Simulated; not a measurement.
# Na4HgP2, a composed functional: a self-consistent calculation at fixed positions

Program: an electronic-structure code (development build), plane waves with its own PAW datasets. The cell is strained, with displaced atoms. It was generated, and needn't be a real material.

## Input

Lengths are in Å, energies in eV and positions fractional. Keys for the starting density, mixing and convergence are left out.

```yaml
crystal:
  lattice:
    - [4.875242, 0.006043, 0.046476]
    - [-2.432388, 4.286846, -0.01144]
    - [0.075231, -2.836833, 8.424813]
  atoms:
    - { symbol: Na, position: [0.186516, 0.411868, 0.617799] }
    - { symbol: Na, position: [0.770013, 0.522946, 0.380298] }
    - { symbol: Hg, position: [0.903096, 0.895638, 0.030882] }
    - { symbol: P, position: [0.08349, 0.177743, 0.269414] }
    - { symbol: P, position: [0.862971, 0.798204, 0.716959] }
    - { symbol: Na, position: [0.452099, 0.834318, 0.204474] }
    - { symbol: Na, position: [0.633094, 0.170173, 0.77322] }
kpoints:
  mp_grid: { grid: [4, 5, 2], shift: [0.5, 0.0, 0.5] }
magnetization:
  spin_polarized: false
scf:
  occupations: { method: gaussian, width: 0.1402 }
  lower_state_search: "off"
hamiltonian:
  pseudopotentials: { kind: paw }
  xc: { exchange: { pbe: 0.48, slater: 0.52 }, correlation: vwn5 }
basis:
  ecutwfc: 420
```

## Result

- Free energy: -21132.3388 eV per cell, -3018.9055 eV per atom (its zero depends on the PAW datasets)
- Energy extrapolated to zero smearing: -21132.3388 eV per cell
- Valence electrons: 66
- k-points at the start of the run: 20
- Spin: not polarised

Electrons near each atom are the smooth valence density's integral over a sphere (radii in Å: Na 1.40, Hg 1.40, P 1.39). The spheres may overlap, only waves up to 11 Å⁻¹ are summed, and the values aren't ionic charges.

| Atom | Electrons |
|---|---|
| Na 1 | 8.32 |
| Na 2 | 8.32 |
| Hg 3 | 18.89 |
| P 4 | 4.96 |
| P 5 | 4.38 |
| Na 6 | 8.42 |
| Na 7 | 8.38 |

Long-wave Fourier components of the smooth valence density, as its integral over the cell times exp(-iG·r), in electrons:

| h k l | d, Å | Re | Im |
|---|---|---|---|
| 0 0 1 | 8.431 | 7.98 | -3.39 |
| 0 1 -1 | 4.226 | 11.3 | 14.1 |
| 0 0 2 | 4.216 | -4.14 | -8.31 |
| 1 0 0 | 4.197 | 9.21 | 13.5 |
| 1 -1 0 | 4.167 | 9.49 | 3.00 |
| 0 1 0 | 4.069 | 7.96 | 6.50 |
| 1 -1 1 | 4.032 | 9.67 | -3.36 |
| 1 0 -1 | 3.999 | 5.88 | 7.96 |
| 1 0 1 | 3.555 | 5.87 | 7.71 |
| 0 1 -2 | 3.541 | -3.91 | 14.6 |
| 1 -1 -1 | 3.496 | 10.8 | 4.19 |
| 0 1 1 | 3.281 | 33.2 | 8.82 |
| 1 -1 2 | 3.269 | 35.2 | -8.73 |
| 1 0 -2 | 3.221 | 29.0 | 7.04 |

This state isn't known to be the ground state.
